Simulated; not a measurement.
# B2Na2P4K4, PBE: a self-consistent calculation at fixed positions

Program: an electronic-structure code (development build), plane waves with its own PAW datasets. The cell is disordered. It was generated, and needn't be a real material.

## Input

Lengths are in Å, energies in eV and positions fractional. Keys for the starting density, mixing and convergence are left out.

```yaml
crystal:
  lattice:
    - [8.587743, -1.541348, 0.599606]
    - [-0.047053, 6.391233, -1.595256]
    - [0.152792, -0.106913, 6.487758]
  atoms:
    - { symbol: B, position: [0.633906, 0.002689, 0.038023] }
    - { symbol: Na, position: [0.172255, 0.42334, 0.552508] }
    - { symbol: Na, position: [0.33032, 0.999608, 0.949855] }
    - { symbol: P, position: [0.890929, 0.626487, 0.552075] }
    - { symbol: P, position: [0.07345, 0.595525, 0.229552] }
    - { symbol: K, position: [0.443515, 0.53368, 0.972053] }
    - { symbol: K, position: [0.336865, 0.95666, 0.439436] }
    - { symbol: B, position: [0.481297, 0.619231, 0.537429] }
    - { symbol: P, position: [0.011741, 0.007206, 0.675545] }
    - { symbol: P, position: [0.710428, 0.287828, 0.39308] }
    - { symbol: K, position: [0.952342, 0.996843, 0.174306] }
    - { symbol: K, position: [0.829112, 0.36826, 0.895533] }
kpoints:
  mp_grid: { grid: [2, 3, 3], shift: [0.5, 0.0, 0.0] }
magnetization:
  spin_polarized: false
scf:
  occupations: { method: fermi_dirac }
  lower_state_search: "off"
hamiltonian:
  pseudopotentials: { kind: paw }
  xc: pbe
basis:
  ecutwfc: 420
```

## Result

- Free energy: -12449.6259 eV per cell, -1037.4688 eV per atom (its zero depends on the PAW datasets)
- Energy extrapolated to zero smearing: -12449.4860 eV per cell
- Valence electrons: 80
- k-points at the start of the run: 9
- Spin: not polarised

Electrons near each atom are the smooth valence density's integral over a sphere (radii in Å: B 1.15, Na 1.40, P 1.39, K 1.40). The spheres may overlap, only waves up to 11 Å⁻¹ are summed, and the values aren't ionic charges.

| Atom | Electrons |
|---|---|
| B 1 | 2.07 |
| Na 2 | 8.27 |
| Na 3 | 8.23 |
| P 4 | 4.20 |
| P 5 | 4.21 |
| K 6 | 7.84 |
| K 7 | 7.88 |
| B 8 | 2.01 |
| P 9 | 4.19 |
| P 10 | 4.06 |
| K 11 | 7.88 |
| K 12 | 7.89 |

Long-wave Fourier components of the smooth valence density, as its integral over the cell times exp(-iG·r), in electrons:

| h k l | d, Å | Re | Im |
|---|---|---|---|
| 1 0 0 | 8.569 | 6.10 | -8.51 |
| 0 1 0 | 6.264 | 1.02 | -2.82 |
| 0 0 1 | 6.263 | 1.57 | -0.13 |
| 1 -1 0 | 5.546 | -6.99 | -2.15 |
| 1 0 1 | 5.173 | -5.60 | 3.72 |
| 0 1 -1 | 5.099 | 1.46 | 5.79 |
| 1 0 -1 | 4.948 | -7.71 | 8.45 |
| 1 -1 1 | 4.781 | 1.94 | -1.11 |
| 1 1 0 | 4.678 | 5.69 | -8.80 |
| 2 0 0 | 4.285 | 0.33 | 16.0 |
| 1 1 -1 | 4.069 | 3.38 | -1.29 |
| 0 1 1 | 3.968 | 8.48 | -8.38 |
| 2 -1 0 | 3.870 | 3.47 | 1.19 |
| 1 -1 -1 | 3.720 | 2.32 | -2.57 |

This state isn't known to be the ground state.
